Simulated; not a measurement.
# La2Au2Sn2, PBE0: a self-consistent calculation at fixed positions

Program: an electronic-structure code (development build), plane waves with its own PAW datasets. The cell is a known structure type with other elements put in, then strained and with its atoms displaced. It was generated, and needn't be a real material.

## Input

Lengths are in Å, energies in eV and positions fractional. Keys for the starting density, mixing and convergence are left out.

```yaml
crystal:
  lattice:
    - [4.554841, -0.004807, -0.008458]
    - [-2.281584, 3.950629, 0.007]
    - [-0.015469, 0.005852, 8.352286]
  atoms:
    - { symbol: La, position: [0.913455, 0.990462, 0.990314] }
    - { symbol: La, position: [0.0122, 0.968102, 0.500935] }
    - { symbol: Au, position: [0.328492, 0.700131, 0.234924] }
    - { symbol: Au, position: [0.691669, 0.390524, 0.739516] }
    - { symbol: Sn, position: [0.315286, 0.571467, 0.740315] }
    - { symbol: Sn, position: [0.6429, 0.302338, 0.346516] }
kpoints:
  mp_grid: { grid: [3, 3, 1], shift: [0, 0, 0] }
magnetization:
  spin_polarized: false
scf:
  occupations: { method: cold, width: 0.0118 }
hamiltonian:
  pseudopotentials: { kind: paw }
  xc: pbe0
basis:
  ecutwfc: 420
```

## Result

The hybrid ran on the mesh above. Its free energy and density were then corrected to a 5×5×2 mesh, by adding the change that a PBE run showed between the two meshes.

- Free energy: -50862.8300 eV per cell, -8477.1383 eV per atom (its zero depends on the PAW datasets)
- Valence electrons: 88
- k-points at the start of the run: 5
- Spin: not polarised

Electrons near each atom are the smooth valence density's integral over a sphere (radii in Å: La 1.40, Au 1.40, Sn 1.40). The spheres may overlap, only waves up to 11 Å⁻¹ are summed, and the values aren't ionic charges.

| Atom | Electrons |
|---|---|
| La 1 | 8.10 |
| La 2 | 8.34 |
| Au 3 | 17.96 |
| Au 4 | 18.28 |
| Sn 5 | 12.83 |
| Sn 6 | 12.55 |

Long-wave Fourier components of the smooth valence density, as the integral over the cell of the density times exp(-iG·r), in electrons:

| h k l | d, Å | Re | Im |
|---|---|---|---|
| 0 0 1 | 8.352 | -7.70 | 2.91 |
| 0 0 2 | 4.176 | -30.5 | 4.47 |
| 1 -1 0 | 3.949 | -9.41 | -0.51 |
| 0 1 0 | 3.948 | -16.1 | 0.98 |
| 1 0 0 | 3.942 | -11.4 | 1.89 |
| 1 -1 -1 | 3.575 | -4.49 | 0.42 |
| 0 1 1 | 3.571 | 12.4 | -5.92 |
| 1 0 -1 | 3.568 | 12.3 | -5.49 |
| 0 1 -1 | 3.568 | -7.29 | 17.7 |
| 1 -1 1 | 3.565 | 8.13 | 18.6 |
| 1 0 1 | 3.561 | -7.33 | 0.26 |
| 1 -1 -2 | 2.875 | 12.6 | -0.55 |
| 0 1 2 | 2.871 | 35.4 | -2.70 |
| 1 0 -2 | 2.870 | 28.0 | 8.18 |

This state isn't known to be the ground state.
